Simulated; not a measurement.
# Ge2H2, PBE with spin-orbit coupling: a self-consistent calculation at fixed positions

Program: an electronic-structure code (development build), plane waves with its own PAW datasets. The cell is a known structure type with other elements put in, then strained and with its atoms displaced. It was generated, and needn't be a real material.

## Input

Lengths are in Å, energies in eV and positions fractional. Keys for the starting density, mixing and convergence are left out.

```yaml
crystal:
  lattice:
    - [3.996425, -0.010781, 0.001183]
    - [-2.00755, 3.468387, -0.012363]
    - [0.001668, -0.019165, 5.648435]
  atoms:
    - { symbol: Ge, position: [0.36452, 0.741632, 0.075276] }
    - { symbol: Ge, position: [0.664611, 0.371006, 0.941127] }
    - { symbol: H, position: [0.324205, 0.743625, 0.345648] }
    - { symbol: H, position: [0.62713, 0.297342, 0.658738] }
kpoints:
  mp_grid: { grid: [5, 5, 3], shift: [0.0, 0.0, 0.0] }
magnetization:
  noncollinear: true
  spin_orbit: true
scf:
  occupations: { method: fermi_dirac, width: 0.1327 }
hamiltonian:
  pseudopotentials: { kind: paw_fr }
  xc: pbe
basis:
  ecutwfc: 420
```

## Result

- Free energy: -8621.2525 eV per cell, -2155.3131 eV per atom (its zero depends on the PAW datasets)
- Energy extrapolated to zero smearing: -8621.2501 eV per cell
- Valence electrons: 30
- k-points at the start of the run: 38
- Spin: spinor wavefunctions, with every site's spin moment under 0.01 μB

Electrons near each atom are the smooth valence density's integral over a sphere (radii in Å: Ge 1.40, H 0.66). The spheres may overlap, only waves up to 11 Å⁻¹ are summed, and the values aren't ionic charges.

| Atom | Electrons |
|---|---|
| Ge 1 | 13.23 |
| Ge 2 | 13.16 |
| H 3 | 0.68 |
| H 4 | 0.64 |

Long-wave Fourier components of the smooth valence density, as its integral over the cell times exp(-iG·r), in electrons:

| h k l | d, Å | Re | Im |
|---|---|---|---|
| 0 0 1 | 5.648 | 21.5 | -1.14 |
| 1 -1 0 | 3.470 | -11.4 | -3.06 |
| 0 1 0 | 3.463 | -8.03 | 2.90 |
| 1 0 0 | 3.453 | -13.0 | 0.97 |
| 1 -1 1 | 2.962 | -0.93 | -0.12 |
| 0 1 -1 | 2.961 | -14.5 | 4.33 |
| 1 -1 -1 | 2.951 | -15.2 | -4.95 |
| 1 0 -1 | 2.950 | -2.62 | 0.37 |
| 0 1 1 | 2.943 | 1.48 | -0.29 |
| 1 0 1 | 2.943 | -16.9 | 2.30 |
| 0 0 2 | 2.824 | 11.9 | -1.28 |
| 0 1 -2 | 2.196 | -13.5 | 3.60 |
| 1 -1 2 | 2.195 | 4.34 | 0.66 |
| 1 0 -2 | 2.189 | 2.84 | -0.01 |

This state isn't known to be the ground state.
